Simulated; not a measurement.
# Be2Sb2Se4Mn2, PBE: a self-consistent calculation at fixed positions

Program: an electronic-structure code (development build), plane waves with its own PAW datasets. The cell is a known structure type with other elements put in, then strained and with its atoms displaced. It was generated, and needn't be a real material.

## Input

Lengths are in Å, energies in eV and positions fractional. Keys for the starting density, mixing and convergence are left out.

```yaml
crystal:
  lattice:
    - [0.00509, 3.719826, 0.001072]
    - [6.120993, -1.851515, -0.000161]
    - [0.205375, -0.002401, -9.297432]
  atoms:
    - { symbol: Be, position: [0.411207, 0.736466, 0.920183] }
    - { symbol: Be, position: [0.642636, 0.240535, 0.096853] }
    - { symbol: Sb, position: [0.295859, 0.593512, 0.334082] }
    - { symbol: Sb, position: [0.676335, 0.388028, 0.714113] }
    - { symbol: Se, position: [0.122049, 0.143638, 0.746919] }
    - { symbol: Se, position: [0.934714, 0.840534, 0.26629] }
    - { symbol: Se, position: [0.389368, 0.735316, 0.558991] }
    - { symbol: Se, position: [0.63218, 0.267022, 0.438082] }
    - { symbol: Mn, position: [0.9787, 0.987781, 0.504904] }
    - { symbol: Mn, position: [0.050806, 0.048364, 0.990572] }
kpoints:
  mp_grid: { grid: [5, 3, 2], shift: [0.5, 0.5, 0.0] }
magnetization:
  spin_polarized: false
scf:
  occupations: { method: gaussian, width: 0.0178 }
  lower_state_search: "off"
hamiltonian:
  pseudopotentials: { kind: paw }
  xc: pbe
basis:
  ecutwfc: 420
```

## Result

- Free energy: -42819.2235 eV per cell, -4281.9223 eV per atom (its zero depends on the PAW datasets)
- Energy extrapolated to zero smearing: -42819.2221 eV per cell
- Valence electrons: 128
- k-points at the start of the run: 16
- Spin: not polarised

Electrons near each atom are the smooth valence density's integral over a sphere (radii in Å: Be 1.31, Sb 1.40, Se 1.40, Mn 1.40). The spheres may overlap, only waves up to 11 Å⁻¹ are summed, and the values aren't ionic charges.

| Atom | Electrons |
|---|---|
| Be 1 | 1.12 |
| Be 2 | 1.33 |
| Sb 3 | 13.40 |
| Sb 4 | 13.33 |
| Se 5 | 15.52 |
| Se 6 | 15.26 |
| Se 7 | 15.35 |
| Se 8 | 15.10 |
| Mn 9 | 14.70 |
| Mn 10 | 14.26 |

Long-wave Fourier components of the smooth valence density, as its integral over the cell times exp(-iG·r), in electrons:

| h k l | d, Å | Re | Im |
|---|---|---|---|
| 0 0 1 | 9.297 | -37.4 | 2.48 |
| 0 1 0 | 6.122 | 19.9 | -3.43 |
| 0 1 1 | 5.166 | 32.6 | -5.63 |
| 0 1 -1 | 5.062 | -16.2 | -9.52 |
| 0 0 2 | 4.649 | 3.26 | 8.20 |
| 0 1 2 | 3.742 | 23.9 | -2.11 |
| 0 1 -2 | 3.664 | 12.6 | 3.13 |
| 1 0 0 | 3.562 | 16.2 | -4.84 |
| 1 -1 0 | 3.557 | 23.8 | -3.67 |
| 1 0 1 | 3.333 | 18.0 | -6.75 |
| 1 -1 -1 | 3.329 | 11.3 | -7.20 |
| 1 0 -1 | 3.320 | 12.5 | -0.09 |
| 1 -1 1 | 3.314 | 15.1 | 0.35 |
| 0 0 3 | 3.099 | 9.33 | -5.05 |

This state isn't known to be the ground state.
